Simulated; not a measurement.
# B, B3LYP: a self-consistent calculation at fixed positions

Program: an electronic-structure code (development build), plane waves with its own PAW datasets. The system is an isolated atom, molecule or cluster in a periodic box.

## Input

Lengths are in Å, energies in eV and positions fractional. Keys for the starting density, mixing and convergence are left out.

```yaml
crystal:
  lattice:
    - [9.788829, 0.0, 0.0]
    - [0.0, 9.788829, 0.0]
    - [0.0, 0.0, 9.788829]
  atoms:
    - { symbol: B, position: [0.5, 0.5, 0.5], spin: 1.0 }
kpoints:
  mp_grid: { grid: [1, 1, 1], shift: [0, 0, 0] }
magnetization:
  spin_polarized: true
scf:
  occupations: { method: fermi_dirac, width: 0.0128 }
hamiltonian:
  pseudopotentials: { kind: paw }
  xc: b3lyp
basis:
  ecutwfc: 420
```

## Result

- Free energy: -151.1158 eV per cell, -151.1158 eV per atom (its zero depends on the PAW datasets)
- Valence electrons: 3
- Spin: collinear
- Total spin moment of the cell: about 1.0 μB

Electrons near each atom are the smooth valence density's integral over a sphere (radii in Å: B 1.15). The spheres may overlap, only waves up to 11 Å⁻¹ are summed, and the values aren't ionic charges. The spin moments are the program's own, from other spheres that don't overlap.

| Atom | Electrons | Spin moment, μB |
|---|---|---|
| B 1 | 1.89 | 1.00 |

Long-wave Fourier components of the smooth valence density, as its integral over the cell times exp(-iG·r), in electrons:

| h k l | d, Å | Re | Im |
|---|---|---|---|
| 0 0 1 | 9.789 | -2.72 | 0.00 |
| 0 1 0 | 9.789 | -2.72 | 0.00 |
| 1 0 0 | 9.789 | -2.71 | 0.00 |
| 0 1 1 | 6.922 | 2.41 | 0.00 |
| 0 1 -1 | 6.922 | 2.55 | 0.00 |
| 1 0 1 | 6.922 | 2.55 | 0.00 |
| 1 0 -1 | 6.922 | 2.39 | 0.00 |
| 1 1 0 | 6.922 | 2.55 | 0.00 |
| 1 -1 0 | 6.922 | 2.39 | 0.00 |
| 1 1 1 | 5.652 | -2.33 | 0.00 |
| 1 1 -1 | 5.652 | -2.31 | 0.00 |
| 1 -1 1 | 5.652 | -2.32 | 0.00 |
| 1 -1 -1 | 5.652 | -2.05 | 0.00 |
| 0 0 2 | 4.894 | 2.06 | 0.00 |

This state isn't known to be the ground state.
